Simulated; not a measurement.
# RuSbBa2O6, r2SCAN: a self-consistent calculation at fixed positions

Program: an electronic-structure code (development build), plane waves with its own PAW datasets. The cell is a known structure type with other elements put in, at an estimated volume. It was generated, and needn't be a real material.

## Input

Lengths are in Å, energies in eV and positions fractional. Keys for the starting density, mixing and convergence are left out.

```yaml
crystal:
  lattice:
    - [0.0, 4.05063097, 4.05063097]
    - [4.05063097, 0.0, 4.05063097]
    - [4.05063097, 4.05063097, 0.0]
  atoms:
    - { symbol: Ru, position: [0.0, 0.0, 0.0], spin: 5.0 }
    - { symbol: Sb, position: [0.5, 0.5, 0.5] }
    - { symbol: Ba, position: [0.25, 0.25, 0.25] }
    - { symbol: Ba, position: [0.75, 0.75, 0.75] }
    - { symbol: O, position: [0.744406367, 0.255593633, 0.255593633] }
    - { symbol: O, position: [0.255593633, 0.744406367, 0.744406367] }
    - { symbol: O, position: [0.255593633, 0.744406367, 0.255593633] }
    - { symbol: O, position: [0.744406367, 0.255593633, 0.744406367] }
    - { symbol: O, position: [0.255593633, 0.255593633, 0.744406367] }
    - { symbol: O, position: [0.744406367, 0.744406367, 0.255593633] }
kpoints:
  mp_grid: { grid: [4, 4, 4], shift: [0.0, 0.0, 0.0] }
magnetization:
  spin_polarized: true
scf:
  occupations: { method: fermi_dirac }
hamiltonian:
  pseudopotentials: { kind: paw }
  xc: r2scan
basis:
  ecutwfc: 500
```

## Result

- Free energy: -27735.5521 eV per cell, -2773.5552 eV per atom (its zero depends on the PAW datasets)
- Energy extrapolated to zero smearing: -27735.5085 eV per cell
- Valence electrons: 87
- k-points at the start of the run: 36 (the crystal's symmetry wasn't imposed)
- Spin: collinear
- Total spin moment of the cell: about 1.1 μB

Electrons near each atom are the smooth valence density's integral over a sphere (radii in Å: Ru 1.40, Sb 1.40, Ba 1.40, O 0.95). The spheres may overlap, only waves up to 11 Å⁻¹ are summed, and the values aren't ionic charges. The spin moments are the program's own, from other spheres that don't overlap.

| Atom | Electrons | Spin moment, μB |
|---|---|---|
| Ru 1 | 15.26 | 0.66 |
| Sb 2 | 13.97 | 0.00 |
| Ba 3 | 7.41 | 0.00 |
| Ba 4 | 7.41 | 0.00 |
| O 5 | 5.78 | 0.04 |
| O 6 | 5.78 | 0.04 |
| O 7 | 5.78 | 0.04 |
| O 8 | 5.78 | 0.04 |
| O 9 | 5.78 | 0.04 |
| O 10 | 5.78 | 0.04 |

Long-wave Fourier components of the smooth valence density, as its integral over the cell times exp(-iG·r), in electrons:

| h k l | d, Å | Re | Im |
|---|---|---|---|
| 0 0 1 | 4.677 | 0.06 | 0.00 |
| 0 1 0 | 4.677 | 0.04 | 0.00 |
| 1 0 0 | 4.677 | 0.04 | 0.00 |
| 1 1 1 | 4.677 | 0.04 | 0.00 |
| 0 1 1 | 4.051 | 22.1 | 0.00 |
| 1 0 1 | 4.051 | 22.1 | 0.00 |
| 1 1 0 | 4.051 | 22.1 | 0.00 |
| 0 1 -1 | 2.864 | 15.0 | 0.00 |
| 1 0 -1 | 2.864 | 15.0 | 0.00 |
| 1 1 2 | 2.864 | 15.0 | 0.00 |
| 1 -1 0 | 2.864 | 14.9 | 0.00 |
| 1 2 1 | 2.864 | 14.9 | 0.00 |
| 2 1 1 | 2.864 | 14.9 | 0.00 |
| 0 1 2 | 2.443 | 0.74 | 0.00 |

This state isn't known to be the ground state.
